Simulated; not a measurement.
# Rb2Cl6Mn2, PBE: a self-consistent calculation at fixed positions

Program: an electronic-structure code (development build), plane waves with its own PAW datasets. The cell is a known structure type with other elements put in, at an estimated volume. It was generated, and needn't be a real material.

## Input

Lengths are in Å, energies in eV and positions fractional. Keys for the starting density, mixing and convergence are left out.

```yaml
crystal:
  lattice:
    - [3.6642, 6.34658, 0.0]
    - [-3.6642, 6.34658, 0.0]
    - [0.0, 0.0, 6.425854]
  atoms:
    - { symbol: Rb, position: [0.3333, 0.3334, 0.75] }
    - { symbol: Rb, position: [0.6666, 0.6667, 0.25] }
    - { symbol: Cl, position: [0.16, 0.16, 0.25] }
    - { symbol: Cl, position: [0.84, 0.32, 0.75] }
    - { symbol: Cl, position: [0.68, 0.16, 0.25] }
    - { symbol: Cl, position: [0.84, 0.84, 0.75] }
    - { symbol: Cl, position: [0.16, 0.68, 0.25] }
    - { symbol: Cl, position: [0.32, 0.84, 0.75] }
    - { symbol: Mn, position: [0.0, 0.0, 0.0] }
    - { symbol: Mn, position: [0.0, 0.0, 0.5] }
kpoints:
  mp_grid: { grid: [3, 3, 3], shift: [0.0, 0.0, 0.5] }
magnetization:
  spin_polarized: false
scf:
  occupations: { method: fermi_dirac, width: 0.0621 }
  lower_state_search: "off"
hamiltonian:
  pseudopotentials: { kind: paw }
  xc: pbe
basis:
  ecutwfc: 420
```

## Result

- Free energy: -20818.4415 eV per cell, -2081.8441 eV per atom (its zero depends on the PAW datasets)
- Energy extrapolated to zero smearing: -20818.3539 eV per cell
- Valence electrons: 90
- k-points at the start of the run: 8
- Spin: not polarised

Electrons near each atom are the smooth valence density's integral over a sphere (radii in Å: Rb 1.40, Cl 1.28, Mn 1.40). The spheres may overlap, only waves up to 11 Å⁻¹ are summed, and the values aren't ionic charges.

| Atom | Electrons |
|---|---|
| Rb 1 | 7.41 |
| Rb 2 | 7.41 |
| Cl 3 | 6.17 |
| Cl 4 | 6.16 |
| Cl 5 | 6.16 |
| Cl 6 | 6.17 |
| Cl 7 | 6.16 |
| Cl 8 | 6.16 |
| Mn 9 | 13.95 |
| Mn 10 | 13.95 |

Long-wave Fourier components of the smooth valence density, as its integral over the cell times exp(-iG·r), in electrons:

| h k l | d, Å | Re | Im |
|---|---|---|---|
| 0 1 0 | 6.347 | 27.7 | 0.00 |
| 1 0 0 | 6.347 | 27.7 | 0.00 |
| 1 1 0 | 6.347 | 27.7 | 0.00 |
| 0 1 1 | 4.516 | 2.31 | 0.00 |
| 0 1 -1 | 4.516 | -2.31 | 0.00 |
| 1 0 1 | 4.516 | 2.31 | 0.00 |
| 1 0 -1 | 4.516 | -2.31 | 0.00 |
| 1 1 1 | 4.516 | -2.31 | 0.00 |
| 1 1 -1 | 4.516 | 2.31 | 0.00 |
| 1 -1 0 | 3.664 | 24.3 | 0.01 |
| 1 2 0 | 3.664 | 24.3 | 0.00 |
| 2 1 0 | 3.664 | 24.3 | 0.00 |
| 0 0 2 | 3.213 | -10.8 | 0.00 |
| 0 2 0 | 3.173 | 5.62 | 0.00 |

This state isn't known to be the ground state.
